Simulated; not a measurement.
# Li3CeSb2, r2SCAN: a self-consistent calculation at fixed positions

Program: an electronic-structure code (development build), plane waves with its own PAW datasets. The cell is a known structure type with other elements put in, at an estimated volume. It was generated, and needn't be a real material.

## Input

Lengths are in Å, energies in eV and positions fractional. Keys for the starting density, mixing and convergence are left out.

```yaml
crystal:
  lattice:
    - [2.271315, 3.934029, 0.0]
    - [-2.271315, 3.934029, 0.0]
    - [0.0, 0.0, 7.259663]
  atoms:
    - { symbol: Li, position: [0.3333, 0.3334, 0.647] }
    - { symbol: Li, position: [0.6667, 0.6666, 0.353] }
    - { symbol: Li, position: [0.0, 0.0, 0.5] }
    - { symbol: Ce, position: [0.0, 0.0, 0.0] }
    - { symbol: Sb, position: [0.3333, 0.3334, 0.25328] }
    - { symbol: Sb, position: [0.6667, 0.6666, 0.74672] }
kpoints:
  mp_grid: { grid: [5, 5, 3], shift: [0.0, 0.0, 0.0] }
magnetization:
  spin_polarized: false
scf:
  occupations: { method: fermi_dirac }
  lower_state_search: standard
hamiltonian:
  pseudopotentials: { kind: paw }
  xc: r2scan
basis:
  ecutwfc: 500
```

## Result

- Free energy: -20208.8742 eV per cell, -3368.1457 eV per atom (its zero depends on the PAW datasets)
- Energy extrapolated to zero smearing: -20208.7406 eV per cell
- Valence electrons: 51
- k-points at the start of the run: 24
- Spin: not polarised

Electrons near each atom are the smooth valence density's integral over a sphere (radii in Å: Li 1.40, Ce 1.40, Sb 1.40). The spheres may overlap, only waves up to 11 Å⁻¹ are summed, and the values aren't ionic charges.

| Atom | Electrons |
|---|---|
| Li 1 | 2.82 |
| Li 2 | 2.82 |
| Li 3 | 2.54 |
| Ce 4 | 9.27 |
| Sb 5 | 13.30 |
| Sb 6 | 13.30 |

Long-wave Fourier components of the smooth valence density, as its integral over the cell times exp(-iG·r), in electrons:

| h k l | d, Å | Re | Im |
|---|---|---|---|
| 0 0 1 | 7.260 | 3.50 | 0.00 |
| 0 1 0 | 3.934 | -4.39 | 0.00 |
| 1 0 0 | 3.934 | -4.38 | 0.00 |
| 1 1 0 | 3.934 | -4.38 | 0.00 |
| 0 0 2 | 3.630 | -13.8 | 0.00 |
| 0 1 1 | 3.459 | -9.47 | 0.00 |
| 0 1 -1 | 3.459 | 19.6 | 0.00 |
| 1 0 1 | 3.459 | -9.48 | 0.00 |
| 1 0 -1 | 3.459 | 19.6 | 0.00 |
| 1 1 1 | 3.459 | 19.6 | 0.00 |
| 1 1 -1 | 3.459 | -9.48 | 0.00 |
| 0 1 2 | 2.668 | 11.4 | 0.00 |
| 0 1 -2 | 2.668 | 16.2 | 0.00 |
| 1 0 2 | 2.668 | 11.4 | 0.00 |

This state isn't known to be the ground state.
